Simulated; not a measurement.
# Zn2TbAl2, r2SCAN: a self-consistent calculation at fixed positions

Program: an electronic-structure code (development build), plane waves with its own PAW datasets. The cell is a known structure type with other elements put in, then strained and with its atoms displaced. It was generated, and needn't be a real material.

## Input

Lengths are in Å, energies in eV and positions fractional. Keys for the starting density, mixing and convergence are left out.

```yaml
crystal:
  lattice:
    - [0.002485, 4.290401, -0.001017]
    - [4.294762, 0.002485, 0.003101]
    - [2.14459, 2.147765, -5.599318]
  atoms:
    - { symbol: Zn, position: [0.363428, 0.364705, 0.241758] }
    - { symbol: Zn, position: [0.620107, 0.617204, 0.771127] }
    - { symbol: Tb, position: [0.0064, 0.998984, 0.003476], spin: 6.0 }
    - { symbol: Al, position: [0.761244, 0.232001, 0.514089] }
    - { symbol: Al, position: [0.244114, 0.757554, 0.479532] }
kpoints:
  mp_grid: { grid: [5, 5, 3], shift: [0.0, 0.5, 0.5] }
magnetization:
  spin_polarized: true
scf:
  occupations: { method: gaussian, width: 0.063 }
hamiltonian:
  pseudopotentials: { kind: paw }
  xc: r2scan
basis:
  ecutwfc: 500
```

## Result

- Free energy: -17690.8139 eV per cell, -3538.1628 eV per atom (its zero depends on the PAW datasets)
- Energy extrapolated to zero smearing: -17690.8112 eV per cell
- Valence electrons: 49
- k-points at the start of the run: 38
- Spin: collinear
- Total spin moment of the cell: about 6.0 μB

Electrons near each atom are the smooth valence density's integral over a sphere (radii in Å: Zn 1.40, Tb 1.40, Al 1.40). The spheres may overlap, only waves up to 11 Å⁻¹ are summed, and the values aren't ionic charges. The spin moments are the program's own, from other spheres that don't overlap.

| Atom | Electrons | Spin moment, μB |
|---|---|---|
| Zn 1 | 11.47 | -0.02 |
| Zn 2 | 11.40 | -0.02 |
| Tb 3 | 16.55 | 6.00 |
| Al 4 | 2.04 | -0.02 |
| Al 5 | 2.05 | -0.02 |

Long-wave Fourier components of the smooth valence density, as its integral over the cell times exp(-iG·r), in electrons:

| h k l | d, Å | Re | Im |
|---|---|---|---|
| 0 0 1 | 5.600 | 14.1 | -0.51 |
| 0 1 0 | 4.012 | 0.40 | -0.69 |
| 0 1 1 | 4.008 | -1.19 | -0.46 |
| 1 0 1 | 4.007 | -1.83 | -1.04 |
| 1 0 0 | 4.006 | 0.51 | -1.26 |
| 1 1 1 | 3.037 | 27.3 | 0.47 |
| 1 -1 0 | 3.034 | 27.5 | -0.57 |
| 0 1 -1 | 2.820 | 21.2 | 1.33 |
| 1 0 2 | 2.817 | 20.0 | -1.17 |
| 1 0 -1 | 2.816 | 21.6 | 0.79 |
| 0 1 2 | 2.816 | 19.9 | -0.64 |
| 0 0 2 | 2.800 | -4.48 | 0.85 |
| 1 1 0 | 2.671 | 10.4 | -0.40 |
| 1 1 2 | 2.669 | 14.1 | -0.69 |

This state isn't known to be the ground state. An open f shell has many self-consistent states, and a run often ends in a higher one.
